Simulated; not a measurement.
# IrO3Cs, PBEsol +U: a self-consistent calculation at fixed positions

Program: an electronic-structure code (development build), plane waves with its own PAW datasets. The cell is a known structure type with other elements put in, at an estimated volume. It was generated, and needn't be a real material.

## Input

Lengths are in Å, energies in eV and positions fractional. Keys for the starting density, mixing and convergence are left out.

```yaml
crystal:
  lattice:
    - [3.84724623, 0.0, 0.0]
    - [0.0, 3.84724623, 0.0]
    - [0.0, 0.0, 3.84724623]
  atoms:
    - { symbol: Ir, position: [0.0, 0.0, 0.0], spin: 4.0 }
    - { symbol: O, position: [0.5, 0.0, 0.0] }
    - { symbol: O, position: [0.0, 0.5, 0.0] }
    - { symbol: O, position: [0.0, 0.0, 0.5] }
    - { symbol: Cs, position: [0.5, 0.5, 0.5] }
kpoints:
  mp_grid: { grid: [5, 5, 5], shift: [0.5, 0.5, 0.5] }
magnetization:
  spin_polarized: true
scf:
  occupations: { method: gaussian, width: 0.0665 }
hamiltonian:
  pseudopotentials: { kind: paw }
  xc: pbesol
  hubbard:
    projectors: all-electron-ortho-atomic
    sites: [{ species: Ir, l: d, u_eff: 3.9 }]
basis:
  ecutwfc: 420
```

## Result

- Free energy: -19059.6821 eV per cell, -3811.9364 eV per atom (its zero depends on the PAW datasets)
- Energy extrapolated to zero smearing: -19059.6806 eV per cell
- Valence electrons: 44
- k-points at the start of the run: 10
- Spin: collinear
- Total spin moment of the cell: about 0.7 μB

Electrons near each atom are the smooth valence density's integral over a sphere (radii in Å: Ir 1.40, O 0.95, Cs 1.40). The spheres may overlap, only waves up to 11 Å⁻¹ are summed, and the values aren't ionic charges. The spin moments are the program's own, from other spheres that don't overlap.

| Atom | Electrons | Spin moment, μB |
|---|---|---|
| Ir 1 | 17.01 | 0.23 |
| O 2 | 5.77 | 0.11 |
| O 3 | 5.77 | 0.11 |
| O 4 | 5.77 | 0.11 |
| Cs 5 | 6.91 | 0.01 |

Eigenvalues of the Hubbard occupation matrices (spin up; spin down):

- Ir 1 5d: 0.43 0.43 0.93 0.93 0.93; 0.42 0.42 0.83 0.83 0.83

Long-wave Fourier components of the smooth valence density, as its integral over the cell times exp(-iG·r), in electrons:

| h k l | d, Å | Re | Im |
|---|---|---|---|
| 0 0 1 | 3.847 | 12.2 | 0.00 |
| 0 1 0 | 3.847 | 12.2 | 0.00 |
| 1 0 0 | 3.847 | 12.2 | 0.00 |
| 0 1 1 | 2.720 | 7.02 | 0.00 |
| 0 1 -1 | 2.720 | 7.02 | 0.00 |
| 1 0 1 | 2.720 | 7.02 | 0.00 |
| 1 0 -1 | 2.720 | 7.02 | 0.00 |
| 1 1 0 | 2.720 | 7.02 | 0.00 |
| 1 -1 0 | 2.720 | 7.02 | 0.00 |
| 1 1 1 | 2.221 | -4.61 | 0.00 |
| 1 1 -1 | 2.221 | -4.61 | 0.00 |
| 1 -1 1 | 2.221 | -4.61 | 0.00 |
| 1 -1 -1 | 2.221 | -4.61 | 0.00 |
| 0 0 2 | 1.924 | 14.2 | 0.00 |

This state isn't known to be the ground state.
